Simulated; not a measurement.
# AgY, PBE0: a self-consistent calculation at fixed positions

Program: an electronic-structure code (development build), plane waves with its own PAW datasets. The cell matches entry 1509564 of the Crystallography Open Database, at 0.983 times its volume per atom.

## Input

Lengths are in Å, energies in eV and positions fractional. Keys for the starting density, mixing and convergence are left out.

```yaml
crystal:
  lattice:
    - [3.58977451, 0.0, 0.0]
    - [0.0, 3.58977451, 0.0]
    - [0.0, 0.0, 3.58977451]
  atoms:
    - { symbol: Ag, position: [0.0, 0.0, 0.0] }
    - { symbol: "Y", position: [0.5, 0.5, 0.5] }
kpoints:
  mp_grid: { grid: [3, 3, 3], shift: [0, 0, 0] }
magnetization:
  spin_polarized: false
scf:
  occupations: { method: fermi_dirac }
hamiltonian:
  pseudopotentials: { kind: paw }
  xc: pbe0
basis:
  ecutwfc: 420
```

## Result

The hybrid ran on the mesh above. Its free energy and density were then corrected to a 5×5×5 mesh, by adding the change that a PBE run showed between the two meshes.

- Free energy: -11444.4944 eV per cell, -5722.2472 eV per atom (its zero depends on the PAW datasets)
- Valence electrons: 30
- k-points at the start of the run: 4
- Spin: not polarised

Electrons near each atom are the smooth valence density's integral over a sphere (radii in Å: Ag 1.40, Y 1.40). The spheres may overlap, only waves up to 11 Å⁻¹ are summed, and the values aren't ionic charges.

| Atom | Electrons |
|---|---|
| Ag 1 | 18.20 |
| Y 2 | 8.80 |

Long-wave Fourier components of the smooth valence density, as its integral over the cell times exp(-iG·r), in electrons:

| h k l | d, Å | Re | Im |
|---|---|---|---|
| 0 0 1 | 3.590 | 7.99 | 0.00 |
| 0 1 0 | 3.590 | 7.99 | 0.00 |
| 1 0 0 | 3.590 | 7.99 | 0.00 |
| 0 1 1 | 2.538 | 15.2 | 0.00 |
| 0 1 -1 | 2.538 | 15.2 | 0.00 |
| 1 0 1 | 2.538 | 15.2 | 0.00 |
| 1 0 -1 | 2.538 | 15.2 | 0.00 |
| 1 1 0 | 2.538 | 15.2 | 0.00 |
| 1 -1 0 | 2.538 | 15.2 | 0.00 |
| 1 1 1 | 2.073 | 5.51 | 0.00 |
| 1 1 -1 | 2.073 | 5.51 | 0.00 |
| 1 -1 1 | 2.073 | 5.51 | 0.00 |
| 1 -1 -1 | 2.073 | 5.51 | 0.00 |
| 0 0 2 | 1.795 | 9.26 | 0.00 |

A later search on this cell and these settings reached a state 20 meV per atom lower, so the state above isn't the ground state.
